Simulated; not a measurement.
# Eu4Ga4Sn4, PBE: a self-consistent calculation at fixed positions

Program: an electronic-structure code (development build), plane waves with its own PAW datasets. The cell is a known structure type with other elements put in, then strained and with its atoms displaced. It was generated, and needn't be a real material.

## Input

Lengths are in Å, energies in eV and positions fractional. Keys for the starting density, mixing and convergence are left out.

```yaml
crystal:
  lattice:
    - [2.185479, 3.783008, 0.001842]
    - [-2.173512, 3.776099, 0.00203]
    - [-0.000793, 0.009458, 18.415267]
  atoms:
    - { symbol: Eu, position: [0.007506, 0.999393, 0.002123] }
    - { symbol: Eu, position: [0.962491, 0.024364, 0.497246] }
    - { symbol: Eu, position: [0.982181, 0.973256, 0.25574] }
    - { symbol: Eu, position: [0.995494, 0.963977, 0.751605] }
    - { symbol: Ga, position: [0.615171, 0.671974, 0.143217] }
    - { symbol: Ga, position: [0.296269, 0.364763, 0.656951] }
    - { symbol: Ga, position: [0.657488, 0.722839, 0.341125] }
    - { symbol: Ga, position: [0.33318, 0.339496, 0.857741] }
    - { symbol: Sn, position: [0.371201, 0.326146, 0.115206] }
    - { symbol: Sn, position: [0.663378, 0.661745, 0.609266] }
    - { symbol: Sn, position: [0.319642, 0.336997, 0.389781] }
    - { symbol: Sn, position: [0.667965, 0.653643, 0.881722] }
kpoints:
  mp_grid: { grid: [5, 5, 1], shift: [0.0, 0.5, 0.5] }
magnetization:
  spin_polarized: false
scf:
  occupations: { method: fermi_dirac }
  lower_state_search: "off"
hamiltonian:
  pseudopotentials: { kind: paw }
  xc: pbe
basis:
  ecutwfc: 420
```

## Result

- Free energy: -74273.5765 eV per cell, -6189.4647 eV per atom (its zero depends on the PAW datasets)
- Energy extrapolated to zero smearing: -74271.8341 eV per cell
- Valence electrons: 176
- k-points at the start of the run: 13
- Spin: not polarised

Electrons near each atom are the smooth valence density's integral over a sphere (radii in Å: Eu 1.40, Ga 1.40, Sn 1.40). The spheres may overlap, only waves up to 11 Å⁻¹ are summed, and the values aren't ionic charges.

| Atom | Electrons |
|---|---|
| Eu 1 | 14.72 |
| Eu 2 | 14.74 |
| Eu 3 | 14.81 |
| Eu 4 | 14.77 |
| Ga 5 | 12.29 |
| Ga 6 | 12.17 |
| Ga 7 | 12.25 |
| Ga 8 | 12.23 |
| Sn 9 | 12.54 |
| Sn 10 | 12.41 |
| Sn 11 | 12.45 |
| Sn 12 | 12.52 |

Long-wave Fourier components of the smooth valence density, as its integral over the cell times exp(-iG·r), in electrons:

| h k l | d, Å | Re | Im |
|---|---|---|---|
| 0 0 1 | 18.415 | 0.76 | -0.50 |
| 0 0 2 | 9.208 | -7.76 | 1.57 |
| 0 0 3 | 6.138 | 0.51 | -1.11 |
| 0 0 4 | 4.604 | -24.3 | -3.37 |
| 1 0 0 | 3.781 | 3.52 | 1.36 |
| 1 1 0 | 3.780 | 7.79 | 7.22 |
| 0 1 0 | 3.771 | 6.30 | 4.90 |
| 1 0 1 | 3.704 | 2.52 | 2.10 |
| 1 0 -1 | 3.704 | -12.0 | -7.08 |
| 1 1 1 | 3.703 | -0.61 | -2.64 |
| 1 1 -1 | 3.702 | 9.27 | -1.62 |
| 0 1 1 | 3.695 | 4.81 | -5.73 |
| 0 1 -1 | 3.694 | -7.77 | 6.00 |
| 0 0 5 | 3.683 | -9.24 | -2.17 |

This state isn't known to be the ground state.
